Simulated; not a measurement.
# Tl4Sm4, PBE: a self-consistent calculation at fixed positions

Program: an electronic-structure code (development build), plane waves with its own PAW datasets. The cell is disordered. It was generated, and needn't be a real material.

## Input

Lengths are in Å, energies in eV and positions fractional. Keys for the starting density, mixing and convergence are left out.

```yaml
crystal:
  lattice:
    - [5.714514, -0.004619, 0.254769]
    - [-0.115941, 6.211371, -0.194657]
    - [-0.040416, 0.121106, 6.877873]
  atoms:
    - { symbol: Tl, position: [0.664064, 0.37463, 0.743682] }
    - { symbol: Tl, position: [0.877346, 0.665989, 0.474116] }
    - { symbol: Tl, position: [0.26085, 0.978798, 0.506402] }
    - { symbol: Tl, position: [0.311293, 0.593813, 0.281924] }
    - { symbol: Sm, position: [0.68719, 0.887981, 0.854899] }
    - { symbol: Sm, position: [0.68064, 0.23195, 0.305189] }
    - { symbol: Sm, position: [0.185522, 0.08546, 0.06368] }
    - { symbol: Sm, position: [0.178418, 0.580124, 0.842863] }
kpoints:
  mp_grid: { grid: [3, 3, 3], shift: [0.5, 0.0, 0.0] }
magnetization:
  spin_polarized: false
scf:
  occupations: { method: fermi_dirac }
  lower_state_search: "off"
hamiltonian:
  pseudopotentials: { kind: paw }
  xc: pbe
basis:
  ecutwfc: 420
```

## Result

- Free energy: -78735.9798 eV per cell, -9841.9975 eV per atom (its zero depends on the PAW datasets)
- Energy extrapolated to zero smearing: -78734.4271 eV per cell
- Valence electrons: 116
- k-points at the start of the run: 14
- Spin: not polarised

Electrons near each atom are the smooth valence density's integral over a sphere (radii in Å: Tl 1.40, Sm 1.40). The spheres may overlap, only waves up to 11 Å⁻¹ are summed, and the values aren't ionic charges.

| Atom | Electrons |
|---|---|
| Tl 1 | 11.44 |
| Tl 2 | 11.47 |
| Tl 3 | 11.39 |
| Tl 4 | 11.41 |
| Sm 5 | 13.76 |
| Sm 6 | 13.73 |
| Sm 7 | 13.77 |
| Sm 8 | 13.77 |

Long-wave Fourier components of the smooth valence density, as its integral over the cell times exp(-iG·r), in electrons:

| h k l | d, Å | Re | Im |
|---|---|---|---|
| 0 0 1 | 6.873 | -1.07 | 2.96 |
| 0 1 0 | 6.214 | 0.00 | 4.25 |
| 1 0 0 | 5.715 | -2.35 | -3.86 |
| 0 1 -1 | 4.639 | 16.7 | 0.39 |
| 0 1 1 | 4.580 | -4.96 | -8.47 |
| 1 0 1 | 4.480 | -8.71 | -7.22 |
| 1 0 -1 | 4.314 | 9.97 | -9.10 |
| 1 -1 0 | 4.250 | -11.1 | -11.0 |
| 1 1 0 | 4.164 | 7.01 | 7.23 |
| 1 -1 1 | 3.676 | 5.30 | 20.3 |
| 1 1 1 | 3.593 | -7.43 | -8.97 |
| 1 -1 -1 | 3.556 | 11.0 | 18.6 |
| 1 1 -1 | 3.531 | 0.20 | 13.8 |
| 0 0 2 | 3.437 | -6.80 | 22.0 |

This state isn't known to be the ground state.
